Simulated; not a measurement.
# La2PdO4Sr4Au4, PBE: a self-consistent calculation at fixed positions

Program: an electronic-structure code (development build), plane waves with its own PAW datasets. The cell is a stack of two films. It was generated, and needn't be a real material.

## Input

Lengths are in Å, energies in eV and positions fractional. Keys for the starting density, mixing and convergence are left out.

```yaml
crystal:
  lattice:
    - [3.882371, 0.009059, -0.004825]
    - [0.009059, 3.903089, -0.003869]
    - [-0.026223, -0.021027, 21.230878]
  atoms:
    - { symbol: La, position: [0.23231, 0.2127, 0.152869] }
    - { symbol: La, position: [0.757561, 0.677241, 0.283842] }
    - { symbol: Pd, position: [0.7567, 0.75409, 0.052912] }
    - { symbol: O, position: [0.281876, 0.713484, 0.051459] }
    - { symbol: O, position: [0.783331, 0.246798, 0.051925] }
    - { symbol: O, position: [0.725093, 0.209908, 0.212858] }
    - { symbol: O, position: [0.252728, 0.665483, 0.209226] }
    - { symbol: Sr, position: [0.13639, 0.596138, 0.464659] }
    - { symbol: Sr, position: [0.090702, 0.550425, 0.622358] }
    - { symbol: Sr, position: [0.124607, 0.569702, 0.788774] }
    - { symbol: Sr, position: [0.121422, 0.548992, 0.948349] }
    - { symbol: Au, position: [0.598319, 0.044327, 0.385196] }
    - { symbol: Au, position: [0.592621, 0.061841, 0.546299] }
    - { symbol: Au, position: [0.618947, 0.044452, 0.713763] }
    - { symbol: Au, position: [0.62596, 0.059701, 0.873984] }
kpoints:
  mp_grid: { grid: [5, 5, 1], shift: [0.0, 0.0, 0.0] }
magnetization:
  spin_polarized: false
scf:
  occupations: { method: fermi_dirac }
  lower_state_search: "off"
hamiltonian:
  pseudopotentials: { kind: paw }
  xc: pbe
basis:
  ecutwfc: 420
```

## Result

- Free energy: -88527.0609 eV per cell, -5901.8041 eV per atom (its zero depends on the PAW datasets)
- Energy extrapolated to zero smearing: -88526.9477 eV per cell
- Valence electrons: 180
- k-points at the start of the run: 13
- Spin: not polarised

Electrons near each atom are the smooth valence density's integral over a sphere (radii in Å: La 1.40, Pd 1.40, O 0.95, Sr 1.40, Au 1.40). The spheres may overlap, only waves up to 11 Å⁻¹ are summed, and the values aren't ionic charges.

| Atom | Electrons |
|---|---|
| La 1 | 8.41 |
| La 2 | 8.30 |
| Pd 3 | 18.00 |
| O 4 | 5.74 |
| O 5 | 5.67 |
| O 6 | 5.70 |
| O 7 | 5.72 |
| Sr 8 | 8.10 |
| Sr 9 | 8.09 |
| Sr 10 | 8.10 |
| Sr 11 | 8.17 |
| Au 12 | 17.91 |
| Au 13 | 17.85 |
| Au 14 | 17.82 |
| Au 15 | 17.85 |

Long-wave Fourier components of the smooth valence density, as its integral over the cell times exp(-iG·r), in electrons:

| h k l | d, Å | Re | Im |
|---|---|---|---|
| 0 0 1 | 21.231 | 6.85 | 1.43 |
| 0 0 2 | 10.615 | 8.85 | -5.76 |
| 0 0 3 | 7.077 | -0.56 | -10.8 |
| 0 0 4 | 5.308 | 0.04 | -9.24 |
| 0 0 5 | 4.246 | -0.99 | -9.48 |
| 0 1 0 | 3.903 | 28.6 | 3.73 |
| 1 0 0 | 3.882 | -25.5 | 33.1 |
| 0 1 -1 | 3.840 | -21.2 | 1.01 |
| 0 1 1 | 3.837 | -7.06 | 21.5 |
| 1 0 -1 | 3.821 | 15.0 | 6.23 |
| 1 0 1 | 3.817 | 12.2 | -3.69 |
| 0 1 -2 | 3.666 | -5.06 | -0.49 |
| 0 1 2 | 3.661 | 1.73 | 18.8 |
| 1 0 -2 | 3.649 | 7.97 | 11.6 |

This state isn't known to be the ground state.
